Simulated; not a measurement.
# RhSe4SnNi2, a composed functional: a self-consistent calculation at fixed positions

Program: an electronic-structure code (development build), plane waves with its own PAW datasets. The cell is a known structure type with other elements put in, at an estimated volume. It was generated, and needn't be a real material.

## Input

Lengths are in Å, energies in eV and positions fractional. Keys for the starting density, mixing and convergence are left out.

```yaml
crystal:
  lattice:
    - [0.0, 5.649976, 0.0]
    - [5.649976, 0.0, 0.0]
    - [2.824988, 2.824988, -5.639708]
  atoms:
    - { symbol: Rh, position: [0.0, 0.0, 0.0] }
    - { symbol: Se, position: [0.3702, 0.3702, 0.7384] }
    - { symbol: Se, position: [0.6298, 0.1086, 0.2616] }
    - { symbol: Se, position: [0.8914, 0.8914, 0.7384] }
    - { symbol: Se, position: [0.1086, 0.6298, 0.2616] }
    - { symbol: Sn, position: [0.5, 0.5, 0.0] }
    - { symbol: Ni, position: [0.75, 0.25, 0.5] }
    - { symbol: Ni, position: [0.25, 0.75, 0.5] }
kpoints:
  mp_grid: { grid: [4, 4, 3], shift: [0.0, 0.0, 0.5] }
magnetization:
  spin_polarized: false
scf:
  occupations: { method: fermi_dirac, width: 0.0117 }
  lower_state_search: "off"
hamiltonian:
  pseudopotentials: { kind: paw }
  xc: { exchange: r2scan, correlation: pbesol }
basis:
  ecutwfc: 500
```

## Result

- Free energy: -46107.7929 eV per cell, -5763.4741 eV per atom (its zero depends on the PAW datasets)
- Energy extrapolated to zero smearing: -46107.7908 eV per cell
- Valence electrons: 131
- k-points at the start of the run: 17
- Spin: not polarised

Electrons near each atom are the smooth valence density's integral over a sphere (radii in Å: Rh 1.40, Se 1.40, Sn 1.40, Ni 1.38). The spheres may overlap, only waves up to 11 Å⁻¹ are summed, and the values aren't ionic charges.

| Atom | Electrons |
|---|---|
| Rh 1 | 16.32 |
| Se 2 | 15.20 |
| Se 3 | 15.20 |
| Se 4 | 15.20 |
| Se 5 | 15.20 |
| Sn 6 | 12.27 |
| Ni 7 | 17.52 |
| Ni 8 | 17.52 |

Long-wave Fourier components of the smooth valence density, as its integral over the cell times exp(-iG·r), in electrons:

| h k l | d, Å | Re | Im |
|---|---|---|---|
| 0 0 1 | 5.640 | -10.8 | 0.00 |
| 0 1 0 | 5.052 | 5.68 | 0.00 |
| 0 1 1 | 5.052 | 5.69 | 0.00 |
| 1 0 0 | 5.052 | 5.68 | 0.00 |
| 1 0 1 | 5.052 | 5.69 | 0.00 |
| 1 1 1 | 3.995 | -7.44 | 0.00 |
| 1 -1 0 | 3.995 | -7.44 | 0.00 |
| 1 1 0 | 3.260 | 48.3 | 45.4 |
| 1 1 2 | 3.260 | 48.3 | -45.4 |
| 1 -1 1 | 3.260 | 48.3 | 45.4 |
| 1 -1 -1 | 3.260 | 48.3 | -45.4 |
| 0 1 2 | 3.130 | 0.44 | 0.00 |
| 0 1 -1 | 3.130 | 0.43 | 0.00 |
| 1 0 2 | 3.130 | 0.44 | 0.00 |

This state isn't known to be the ground state.
